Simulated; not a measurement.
# PbGeS4Li2, a composed functional: a self-consistent calculation at fixed positions

Program: an electronic-structure code (development build), plane waves with its own PAW datasets. The cell is strained, with displaced atoms. It was generated, and needn't be a real material.

## Input

Lengths are in Å, energies in eV and positions fractional. Keys for the starting density, mixing and convergence are left out.

```yaml
crystal:
  lattice:
    - [-3.259954, 3.228914, 3.789611]
    - [3.200079, -3.293768, 3.793796]
    - [3.163971, 3.197785, -3.844119]
  atoms:
    - { symbol: Pb, position: [0.990069, 0.985562, 0.977242] }
    - { symbol: Ge, position: [0.468049, 0.495644, 0.014202] }
    - { symbol: S, position: [0.444289, 0.475323, 0.597399] }
    - { symbol: S, position: [0.503971, 0.114561, 0.985636] }
    - { symbol: S, position: [0.781303, 0.82289, 0.363673] }
    - { symbol: S, position: [0.154415, 0.537274, 0.997216] }
    - { symbol: Li, position: [0.738889, 0.283679, 0.511114] }
    - { symbol: Li, position: [0.306662, 0.776169, 0.538464] }
kpoints:
  mp_grid: { grid: [4, 4, 4], shift: [0.0, 0.0, 0.0] }
magnetization:
  spin_polarized: false
scf:
  occupations: { method: fermi_dirac }
  lower_state_search: "off"
hamiltonian:
  pseudopotentials: { kind: paw }
  xc: { exchange: slater, correlation: pbe }
basis:
  ecutwfc: 420
```

## Result

- Free energy: -19498.9782 eV per cell, -2437.3723 eV per atom (its zero depends on the PAW datasets)
- Energy extrapolated to zero smearing: -19498.9782 eV per cell
- Valence electrons: 58
- k-points at the start of the run: 36
- Spin: not polarised

Electrons near each atom are the smooth valence density's integral over a sphere (radii in Å: Pb 1.40, Ge 1.40, S 1.32, Li 1.40). The spheres may overlap, only waves up to 11 Å⁻¹ are summed, and the values aren't ionic charges.

| Atom | Electrons |
|---|---|
| Pb 1 | 11.81 |
| Ge 2 | 14.28 |
| S 3 | 5.29 |
| S 4 | 5.33 |
| S 5 | 5.65 |
| S 6 | 5.67 |
| Li 7 | 2.92 |
| Li 8 | 3.22 |

Long-wave Fourier components of the smooth valence density, as its integral over the cell times exp(-iG·r), in electrons:

| h k l | d, Å | Re | Im |
|---|---|---|---|
| 0 1 -1 | 4.944 | -2.89 | -2.10 |
| 1 0 -1 | 4.912 | -3.42 | -5.94 |
| 1 0 0 | 4.860 | -7.22 | -2.26 |
| 0 1 0 | 4.835 | -4.73 | 2.05 |
| 1 -1 0 | 4.590 | 19.0 | 3.58 |
| 0 0 1 | 4.453 | 19.1 | 0.81 |
| 1 1 -1 | 3.791 | 10.1 | 3.35 |
| 1 -1 1 | 3.212 | 13.2 | -0.27 |
| 1 -1 -1 | 3.181 | 12.1 | 1.95 |
| 0 2 -1 | 2.924 | 20.5 | -7.28 |
| 2 0 -1 | 2.922 | 20.6 | -3.51 |
| 1 1 -2 | 2.921 | 18.7 | 11.4 |
| 1 1 0 | 2.854 | 16.9 | 8.40 |
| 1 -2 1 | 2.718 | -2.14 | -4.90 |

This state isn't known to be the ground state.
